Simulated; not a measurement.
# RhMn3N, PBE: a self-consistent calculation at fixed positions

Program: an electronic-structure code (development build), plane waves with its own PAW datasets. The cell is a known structure type with other elements put in, then strained and with its atoms displaced. It was generated, and needn't be a real material.

## Input

Lengths are in Å, energies in eV and positions fractional. Keys for the starting density, mixing and convergence are left out.

```yaml
crystal:
  lattice:
    - [3.825585, -0.01449, 0.065765]
    - [-0.01449, 3.807444, -0.042112]
    - [0.065765, -0.042112, 3.924889]
  atoms:
    - { symbol: Rh, position: [0.998152, 0.00555, 0.992267] }
    - { symbol: Mn, position: [0.975447, 0.491621, 0.501736] }
    - { symbol: Mn, position: [0.514617, 0.001301, 0.493653] }
    - { symbol: Mn, position: [0.520721, 0.510315, 0.007823] }
    - { symbol: "N", position: [0.512283, 0.507998, 0.50005] }
kpoints:
  mp_grid: { grid: [5, 5, 5], shift: [0.0, 0.0, 0.0] }
magnetization:
  spin_polarized: false
scf:
  occupations: { method: fermi_dirac }
  lower_state_search: "off"
hamiltonian:
  pseudopotentials: { kind: paw }
  xc: pbe
basis:
  ecutwfc: 420
```

## Result

- Free energy: -18483.7483 eV per cell, -3696.7497 eV per atom (its zero depends on the PAW datasets)
- Energy extrapolated to zero smearing: -18483.6296 eV per cell
- Valence electrons: 67
- k-points at the start of the run: 63
- Spin: not polarised

Electrons near each atom are the smooth valence density's integral over a sphere (radii in Å: Rh 1.40, Mn 1.40, N 1.02). The spheres may overlap, only waves up to 11 Å⁻¹ are summed, and the values aren't ionic charges.

| Atom | Electrons |
|---|---|
| Rh 1 | 16.27 |
| Mn 2 | 15.29 |
| Mn 3 | 15.21 |
| Mn 4 | 15.04 |
| N 5 | 5.27 |

Long-wave Fourier components of the smooth valence density, as its integral over the cell times exp(-iG·r), in electrons:

| h k l | d, Å | Re | Im |
|---|---|---|---|
| 0 0 1 | 3.922 | -2.99 | -0.32 |
| 1 0 0 | 3.824 | -2.94 | 4.92 |
| 0 1 0 | 3.807 | -2.92 | -0.20 |
| 1 0 1 | 2.786 | 3.39 | 0.18 |
| 0 1 -1 | 2.762 | 3.07 | 0.27 |
| 1 -1 0 | 2.707 | 3.06 | -0.46 |
| 0 1 1 | 2.703 | 3.06 | 1.18 |
| 1 0 -1 | 2.693 | 3.05 | -2.71 |
| 1 1 0 | 2.688 | 3.02 | -3.54 |
| 1 -1 1 | 2.270 | 30.5 | 0.27 |
| 1 1 1 | 2.226 | 29.6 | -0.35 |
| 1 1 -1 | 2.209 | 29.4 | -0.77 |
| 1 -1 -1 | 2.188 | 29.4 | -0.15 |
| 0 0 2 | 1.961 | 30.3 | 0.32 |

This state isn't known to be the ground state.
